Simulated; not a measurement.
# V4Ga10, r2SCAN: a self-consistent calculation at fixed positions

Program: an electronic-structure code (development build), plane waves with its own PAW datasets. The cell is strained, with displaced atoms. It was generated, and needn't be a real material.

## Input

Lengths are in Å, energies in eV and positions fractional. Keys for the starting density, mixing and convergence are left out.

```yaml
crystal:
  lattice:
    - [9.549529, 0.081946, 0.048297]
    - [0.081946, 9.001477, 0.060711]
    - [0.014503, 0.018231, 2.67979]
  atoms:
    - { symbol: V, position: [0.323845, 0.832067, 0.519871] }
    - { symbol: V, position: [0.164558, 0.33079, 0.432203] }
    - { symbol: V, position: [0.677536, 0.185128, 0.587233] }
    - { symbol: V, position: [0.824058, 0.690999, 0.478969] }
    - { symbol: Ga, position: [0.275444, 0.553665, 0.007934] }
    - { symbol: Ga, position: [0.424315, 0.291787, 0.940053] }
    - { symbol: Ga, position: [0.693401, 0.444955, 0.993476] }
    - { symbol: Ga, position: [0.563819, 0.705573, 0.028265] }
    - { symbol: Ga, position: [0.796825, 0.93382, 0.986136] }
    - { symbol: Ga, position: [0.928665, 0.217156, 0.96583] }
    - { symbol: Ga, position: [0.201331, 0.059106, 0.943821] }
    - { symbol: Ga, position: [0.069855, 0.819068, 0.981872] }
    - { symbol: Ga, position: [0.505866, 0.994988, 0.009335] }
    - { symbol: Ga, position: [0.022705, 0.501228, 0.971734] }
kpoints:
  mp_grid: { grid: [2, 2, 7], shift: [0.5, 0.0, 0.5] }
magnetization:
  spin_polarized: false
scf:
  occupations: { method: methfessel_paxton, width: 0.0625 }
  lower_state_search: "off"
hamiltonian:
  pseudopotentials: { kind: paw }
  xc: r2scan
basis:
  ecutwfc: 500
```

## Result

- Free energy: -49572.8046 eV per cell, -3540.9146 eV per atom (its zero depends on the PAW datasets)
- Energy extrapolated to zero smearing: -49572.8032 eV per cell
- Valence electrons: 182
- k-points at the start of the run: 14
- Spin: not polarised

Electrons near each atom are the smooth valence density's integral over a sphere (radii in Å: V 1.40, Ga 1.40). The spheres may overlap, only waves up to 11 Å⁻¹ are summed, and the values aren't ionic charges.

| Atom | Electrons |
|---|---|
| V 1 | 12.15 |
| V 2 | 12.34 |
| V 3 | 12.14 |
| V 4 | 12.08 |
| Ga 5 | 12.19 |
| Ga 6 | 12.06 |
| Ga 7 | 12.10 |
| Ga 8 | 12.12 |
| Ga 9 | 12.18 |
| Ga 10 | 12.07 |
| Ga 11 | 12.18 |
| Ga 12 | 12.12 |
| Ga 13 | 12.23 |
| Ga 14 | 12.40 |

Long-wave Fourier components of the smooth valence density, as its integral over the cell times exp(-iG·r), in electrons:

| h k l | d, Å | Re | Im |
|---|---|---|---|
| 1 0 0 | 9.548 | 1.79 | -2.15 |
| 0 1 0 | 9.000 | 1.15 | 0.07 |
| 1 1 0 | 6.607 | -9.37 | 1.12 |
| 1 -1 0 | 6.492 | -7.51 | 2.35 |
| 2 0 0 | 4.774 | -12.0 | -7.41 |
| 0 2 0 | 4.500 | -7.53 | 8.21 |
| 2 1 0 | 4.248 | -5.90 | 4.88 |
| 2 -1 0 | 4.187 | 7.67 | 6.45 |
| 1 2 0 | 4.098 | 11.5 | -3.91 |
| 1 -2 0 | 4.043 | -9.49 | -9.08 |
| 2 2 0 | 3.304 | -12.7 | -7.49 |
| 2 -2 0 | 3.246 | -11.7 | -11.0 |
| 3 0 0 | 3.183 | -3.44 | -1.94 |
| 3 1 0 | 3.017 | -26.8 | -4.27 |

This state isn't known to be the ground state.
